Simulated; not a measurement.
# AuDy2Si4Al6, PBE: a self-consistent calculation at fixed positions

Program: an electronic-structure code (development build), plane waves with its own PAW datasets. The cell is disordered. It was generated, and needn't be a real material.

## Input

Lengths are in Å, energies in eV and positions fractional. Keys for the starting density, mixing and convergence are left out.

```yaml
crystal:
  lattice:
    - [5.902977, 0.78615, 0.162862]
    - [-0.004344, 5.745395, 0.921584]
    - [0.946577, -0.548567, 7.74576]
  atoms:
    - { symbol: Au, position: [0.499938, 0.170943, 0.683249] }
    - { symbol: Dy, position: [0.40649, 0.198037, 0.224158] }
    - { symbol: Dy, position: [0.969463, 0.365226, 0.557939] }
    - { symbol: Si, position: [0.875952, 0.336036, 0.19709] }
    - { symbol: Si, position: [0.294908, 0.693081, 0.408924] }
    - { symbol: Si, position: [0.279398, 0.624416, 0.934545] }
    - { symbol: Si, position: [0.665394, 0.404996, 0.902703] }
    - { symbol: Al, position: [0.663028, 0.864178, 0.951094] }
    - { symbol: Al, position: [0.706679, 0.718205, 0.324311] }
    - { symbol: Al, position: [0.069413, 0.868086, 0.171745] }
    - { symbol: Al, position: [0.545024, 0.706329, 0.658635] }
    - { symbol: Al, position: [0.11102, 0.864362, 0.686815] }
    - { symbol: Al, position: [0.057207, 0.172798, 0.915842] }
kpoints:
  mp_grid: { grid: [3, 3, 3], shift: [0.0, 0.5, 0.0] }
magnetization:
  spin_polarized: false
scf:
  occupations: { method: fermi_dirac, width: 0.0824 }
  lower_state_search: "off"
hamiltonian:
  pseudopotentials: { kind: paw }
  xc: pbe
basis:
  ecutwfc: 420
```

## Result

- Free energy: -40120.8003 eV per cell, -3086.2154 eV per atom (its zero depends on the PAW datasets)
- Energy extrapolated to zero smearing: -40120.1823 eV per cell
- Valence electrons: 93
- k-points at the start of the run: 14
- Spin: not polarised

Electrons near each atom are the smooth valence density's integral over a sphere (radii in Å: Au 1.40, Dy 1.40, Si 1.40, Al 1.40). The spheres may overlap, only waves up to 11 Å⁻¹ are summed, and the values aren't ionic charges.

| Atom | Electrons |
|---|---|
| Au 1 | 17.82 |
| Dy 2 | 17.89 |
| Dy 3 | 17.95 |
| Si 4 | 3.23 |
| Si 5 | 3.37 |
| Si 6 | 3.30 |
| Si 7 | 3.40 |
| Al 8 | 1.90 |
| Al 9 | 2.19 |
| Al 10 | 2.19 |
| Al 11 | 2.26 |
| Al 12 | 2.13 |
| Al 13 | 2.18 |

Long-wave Fourier components of the smooth valence density, as its integral over the cell times exp(-iG·r), in electrons:

| h k l | d, Å | Re | Im |
|---|---|---|---|
| 0 0 1 | 7.729 | -15.2 | 4.60 |
| 1 0 0 | 5.855 | -13.0 | -6.02 |
| 0 1 0 | 5.752 | -1.02 | -36.6 |
| 1 0 1 | 4.983 | -18.0 | -0.34 |
| 0 1 1 | 4.778 | 8.53 | 8.93 |
| 0 1 -1 | 4.466 | 5.47 | 12.3 |
| 1 0 -1 | 4.404 | -0.59 | -4.59 |
| 1 1 0 | 4.383 | -20.6 | 5.08 |
| 1 1 1 | 4.083 | 10.9 | 12.0 |
| 1 -1 0 | 3.871 | -16.0 | -15.8 |
| 0 0 2 | 3.865 | -12.3 | -21.6 |
| 1 1 -1 | 3.590 | 6.63 | 4.39 |
| 1 -1 1 | 3.514 | 8.00 | -17.2 |
| 1 0 2 | 3.433 | 27.8 | 10.0 |

This state isn't known to be the ground state.
